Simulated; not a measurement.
# GdTi, a composed functional: a self-consistent calculation at fixed positions

Program: an electronic-structure code (development build), plane waves with its own PAW datasets. The cell is a known structure type with other elements put in, at an estimated volume. It was generated, and needn't be a real material.

## Input

Lengths are in Å, energies in eV and positions fractional. Keys for the starting density, mixing and convergence are left out.

```yaml
crystal:
  lattice:
    - [3.576699, 0.0, 0.0]
    - [0.0, 3.576699, 0.0]
    - [0.0, 0.0, 3.576699]
  atoms:
    - { symbol: Gd, position: [0.0, 0.0, 0.0] }
    - { symbol: Ti, position: [0.5, 0.5, 0.5] }
kpoints:
  mp_grid: { grid: [3, 3, 3], shift: [0, 0, 0] }
magnetization:
  spin_polarized: false
scf:
  occupations: { method: gaussian, width: 0.0612 }
hamiltonian:
  pseudopotentials: { kind: paw }
  xc:
    exchange: pbe
    correlation: pbe
    exx: { coeff: 0.456, omega: 0.294 }
basis:
  ecutwfc: 420
```

## Result

The hybrid ran on the mesh above. Its free energy and density were then corrected to a 5×5×5 mesh, by adding the change that a PBE run showed between the two meshes.

- Free energy: -11823.4107 eV per cell, -5911.7054 eV per atom (its zero depends on the PAW datasets)
- Valence electrons: 30
- Spin: not polarised

Electrons near each atom are the smooth valence density's integral over a sphere (radii in Å: Gd 1.40, Ti 1.40). The spheres may overlap, only waves up to 11 Å⁻¹ are summed, and the values aren't ionic charges.

| Atom | Electrons |
|---|---|
| Gd 1 | 16.11 |
| Ti 2 | 10.62 |

Long-wave Fourier components of the smooth valence density, as its integral over the cell times exp(-iG·r), in electrons:

| h k l | d, Å | Re | Im |
|---|---|---|---|
| 0 0 1 | 3.577 | 3.95 | 0.00 |
| 0 1 0 | 3.577 | 3.95 | 0.00 |
| 1 0 0 | 3.577 | 3.95 | 0.00 |
| 0 1 1 | 2.529 | 15.2 | 0.00 |
| 0 1 -1 | 2.529 | 15.2 | 0.00 |
| 1 0 1 | 2.529 | 15.2 | 0.00 |
| 1 0 -1 | 2.529 | 15.2 | 0.00 |
| 1 1 0 | 2.529 | 15.2 | 0.00 |
| 1 -1 0 | 2.529 | 15.2 | 0.00 |
| 1 1 1 | 2.065 | 2.30 | 0.00 |
| 1 1 -1 | 2.065 | 2.30 | 0.00 |
| 1 -1 1 | 2.065 | 2.30 | 0.00 |
| 1 -1 -1 | 2.065 | 2.30 | 0.00 |
| 0 0 2 | 1.788 | 10.0 | 0.00 |

This state isn't known to be the ground state.
